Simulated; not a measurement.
# Ge2Ru2YbSnAuMg, r2SCAN: a self-consistent calculation at fixed positions

Program: an electronic-structure code (development build), plane waves with its own PAW datasets. The cell is a stack of two films. It was generated, and needn't be a real material.

## Input

Lengths are in Å, energies in eV and positions fractional. Keys for the starting density, mixing and convergence are left out.

```yaml
crystal:
  lattice:
    - [4.409228, -0.009519, 0.010073]
    - [2.214682, -4.659299, 0.004743]
    - [0.019173, 0.000529, 8.403438]
  atoms:
    - { symbol: Ge, position: [0.908315, 0.65407, 0.270819] }
    - { symbol: Ge, position: [0.101279, 0.251946, 0.360003] }
    - { symbol: Ru, position: [0.282282, 0.848574, 0.152951] }
    - { symbol: Ru, position: [0.668387, 0.002005, 0.463299] }
    - { symbol: Yb, position: [0.573777, 0.205424, 0.085367] }
    - { symbol: Sn, position: [0.80837, 0.302021, 0.66367] }
    - { symbol: Au, position: [0.164904, 0.619503, 0.769145] }
    - { symbol: Mg, position: [0.528103, 0.913553, 0.838603] }
kpoints:
  mp_grid: { grid: [5, 4, 2], shift: [0.0, 0.0, 0.0] }
magnetization:
  spin_polarized: false
scf:
  occupations: { method: fermi_dirac }
hamiltonian:
  pseudopotentials: { kind: paw }
  xc: r2scan
basis:
  ecutwfc: 500
```

## Result

- Free energy: -55318.6878 eV per cell, -6914.8360 eV per atom (its zero depends on the PAW datasets)
- Energy extrapolated to zero smearing: -55318.5756 eV per cell
- Valence electrons: 127
- k-points at the start of the run: 22
- Spin: not polarised

Electrons near each atom are the smooth valence density's integral over a sphere (radii in Å: Ge 1.40, Ru 1.40, Yb 1.40, Sn 1.40, Au 1.40, Mg 1.40). The spheres may overlap, only waves up to 11 Å⁻¹ are summed, and the values aren't ionic charges.

| Atom | Electrons |
|---|---|
| Ge 1 | 13.67 |
| Ge 2 | 13.52 |
| Ru 3 | 15.17 |
| Ru 4 | 15.17 |
| Yb 5 | 22.14 |
| Sn 6 | 12.28 |
| Au 7 | 17.87 |
| Mg 8 | 9.03 |

Long-wave Fourier components of the smooth valence density, as its integral over the cell times exp(-iG·r), in electrons:

| h k l | d, Å | Re | Im |
|---|---|---|---|
| 0 0 1 | 8.403 | 3.71 | -13.9 |
| 0 1 0 | 4.654 | 11.5 | -6.29 |
| 0 0 2 | 4.202 | -19.7 | -7.22 |
| 0 1 -1 | 4.072 | 7.73 | 16.7 |
| 0 1 1 | 4.071 | -4.19 | -7.95 |
| 1 1 0 | 3.991 | -7.77 | 20.5 |
| 1 0 0 | 3.978 | -3.81 | 4.90 |
| 1 1 1 | 3.611 | 7.05 | 20.0 |
| 1 0 1 | 3.601 | -20.1 | -11.5 |
| 1 1 -1 | 3.600 | 14.1 | -2.02 |
| 1 0 -1 | 3.590 | -22.4 | -10.1 |
| 0 1 -2 | 3.119 | 33.0 | -21.6 |
| 0 1 2 | 3.119 | 10.6 | -23.5 |
| 1 1 2 | 2.900 | 7.73 | -21.2 |

This state isn't known to be the ground state.
